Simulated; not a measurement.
# Cl6Mn2, r2SCAN +U: a self-consistent calculation at fixed positions

Program: an electronic-structure code (development build), plane waves with its own PAW datasets. The cell is a known structure type with other elements put in, at an estimated volume. It was generated, and needn't be a real material.

## Input

Lengths are in Å, energies in eV and positions fractional. Keys for the starting density, mixing and convergence are left out.

```yaml
crystal:
  lattice:
    - [3.519199, 0.0, 8.618239]
    - [-1.759599, 3.047717, 0.0]
    - [3.519199, 0.0, -8.618239]
  atoms:
    - { symbol: Cl, position: [0.0, 0.0, 0.0] }
    - { symbol: Cl, position: [0.5, 0.0, 0.5] }
    - { symbol: Cl, position: [0.33333, 0.66667, 0.0] }
    - { symbol: Cl, position: [0.83333, 0.66667, 0.5] }
    - { symbol: Cl, position: [0.16667, 0.33333, 0.5] }
    - { symbol: Cl, position: [0.66667, 0.33333, 0.0] }
    - { symbol: Mn, position: [0.25, 0.0, 0.75], spin: 4.5 }
    - { symbol: Mn, position: [0.75, 0.0, 0.25], spin: 4.5 }
kpoints:
  mp_grid: { grid: [3, 6, 3], shift: [0.0, 0.0, 0.0] }
magnetization:
  spin_polarized: true
scf:
  occupations: { method: gaussian, width: 0.0151 }
hamiltonian:
  pseudopotentials: { kind: paw }
  xc: r2scan
  hubbard:
    projectors: all-electron-ortho-atomic
    sites:
      - { species: Mn, l: d, u_eff: 6.76 }
      - { species: Cl, l: p, u_eff: 0.0 }
    v: [{ species: [Mn, Cl], l: [d, p], v: 1.18, r_cut: 2.986 }]
basis:
  ecutwfc: 500
```

## Result

- Free energy: -14315.2786 eV per cell, -1789.4098 eV per atom (its zero depends on the PAW datasets)
- Energy extrapolated to zero smearing: -14315.2779 eV per cell
- Valence electrons: 72
- k-points at the start of the run: 28
- Spin: collinear
- Total spin moment of the cell: about 8.0 μB

Electrons near each atom are the smooth valence density's integral over a sphere (radii in Å: Cl 1.28, Mn 1.40). The spheres may overlap, only waves up to 11 Å⁻¹ are summed, and the values aren't ionic charges. The spin moments are the program's own, from other spheres that don't overlap.

| Atom | Electrons | Spin moment, μB |
|---|---|---|
| Cl 1 | 5.85 | -0.90 |
| Cl 2 | 5.85 | -0.90 |
| Cl 3 | 6.31 | 0.03 |
| Cl 4 | 6.31 | 0.03 |
| Cl 5 | 6.31 | 0.03 |
| Cl 6 | 6.31 | 0.03 |
| Mn 7 | 13.97 | 4.49 |
| Mn 8 | 13.97 | 4.49 |

Long-wave Fourier components of the smooth valence density, as its integral over the cell times exp(-iG·r), in electrons:

| h k l | d, Å | Re | Im |
|---|---|---|---|
| 1 0 -1 | 8.618 | -28.1 | 0.00 |
| 2 0 -2 | 4.309 | 24.0 | 0.00 |
| 1 -1 1 | 3.048 | 20.6 | 0.00 |
| 0 1 0 | 3.048 | 20.6 | 0.00 |
| 1 0 1 | 3.048 | 20.6 | 0.00 |
| 0 1 -2 | 2.873 | -20.1 | 0.00 |
| 1 1 -1 | 2.873 | -0.42 | 0.00 |
| 1 -1 -1 | 2.873 | -20.1 | 0.00 |
| 2 -1 0 | 2.873 | -0.42 | 0.00 |
| 0 0 2 | 2.873 | -0.42 | 0.00 |
| 2 0 0 | 2.873 | -20.1 | 0.00 |
| 3 0 -3 | 2.873 | -0.80 | 0.00 |
| 1 1 -3 | 2.488 | 33.4 | 0.00 |
| 2 1 -2 | 2.488 | 17.8 | 0.00 |

This state isn't known to be the ground state.
